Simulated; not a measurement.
# Se8In6, a composed functional: a self-consistent calculation at fixed positions

Program: an electronic-structure code (development build), plane waves with its own PAW datasets. The cell is disordered. It was generated, and needn't be a real material.

## Input

Lengths are in Å, energies in eV and positions fractional. Keys for the starting density, mixing and convergence are left out.

```yaml
crystal:
  lattice:
    - [7.675436, -1.261812, -1.004431]
    - [-0.289079, 8.349259, 0.546405]
    - [-1.445581, -0.289694, 5.584579]
  atoms:
    - { symbol: Se, position: [0.238772, 0.613484, 0.25065] }
    - { symbol: Se, position: [0.460998, 0.393943, 0.223244] }
    - { symbol: Se, position: [0.929016, 0.911564, 0.289766] }
    - { symbol: Se, position: [0.563935, 0.72509, 0.141792] }
    - { symbol: Se, position: [0.559475, 0.764692, 0.653764] }
    - { symbol: Se, position: [0.291837, 0.967896, 0.279267] }
    - { symbol: Se, position: [0.722083, 0.254959, 0.793914] }
    - { symbol: Se, position: [0.012138, 0.109096, 0.720865] }
    - { symbol: In, position: [0.400023, 0.416494, 0.69323] }
    - { symbol: In, position: [0.685481, 0.142688, 0.287472] }
    - { symbol: In, position: [0.358374, 0.990043, 0.810147] }
    - { symbol: In, position: [0.079816, 0.253496, 0.211229] }
    - { symbol: In, position: [0.987691, 0.447869, 0.582585] }
    - { symbol: In, position: [0.979556, 0.763903, 0.839309] }
kpoints:
  mp_grid: { grid: [3, 3, 4], shift: [0.5, 0.5, 0.0] }
magnetization:
  spin_polarized: false
scf:
  occupations: { method: fermi_dirac, width: 0.0267 }
  lower_state_search: "off"
hamiltonian:
  pseudopotentials: { kind: paw }
  xc: { exchange: { b88: 0.45, pbe: 0.55 }, correlation: pbe }
basis:
  ecutwfc: 420
```

## Result

- Free energy: -77431.1254 eV per cell, -5530.7947 eV per atom (its zero depends on the PAW datasets)
- Energy extrapolated to zero smearing: -77431.1164 eV per cell
- Valence electrons: 206
- k-points at the start of the run: 19
- Spin: not polarised

Electrons near each atom are the smooth valence density's integral over a sphere (radii in Å: Se 1.40, In 1.40). The spheres may overlap, only waves up to 11 Å⁻¹ are summed, and the values aren't ionic charges.

| Atom | Electrons |
|---|---|
| Se 1 | 14.85 |
| Se 2 | 14.86 |
| Se 3 | 14.86 |
| Se 4 | 14.73 |
| Se 5 | 14.80 |
| Se 6 | 14.87 |
| Se 7 | 14.89 |
| Se 8 | 14.93 |
| In 9 | 11.35 |
| In 10 | 11.33 |
| In 11 | 11.32 |
| In 12 | 11.38 |
| In 13 | 11.37 |
| In 14 | 11.32 |

Long-wave Fourier components of the smooth valence density, as its integral over the cell times exp(-iG·r), in electrons:

| h k l | d, Å | Re | Im |
|---|---|---|---|
| 0 1 0 | 8.185 | 13.1 | -1.60 |
| 1 0 0 | 7.154 | -7.05 | -9.90 |
| 1 -1 0 | 6.049 | 9.69 | 18.7 |
| 0 0 1 | 5.379 | -4.92 | -13.6 |
| 1 0 -1 | 5.331 | 12.0 | -8.65 |
| 1 1 0 | 4.903 | 24.9 | -5.82 |
| 1 -1 -1 | 4.686 | -4.74 | -0.75 |
| 0 1 -1 | 4.616 | -7.54 | 4.04 |
| 0 1 1 | 4.383 | 13.3 | 4.68 |
| 1 1 -1 | 4.276 | -13.4 | 8.93 |
| 0 2 0 | 4.093 | -11.8 | 10.9 |
| 1 -2 0 | 3.923 | 5.30 | -29.7 |
| 1 0 1 | 3.701 | -26.0 | 9.03 |
| 2 0 -1 | 3.654 | 1.29 | -23.6 |

This state isn't known to be the ground state.
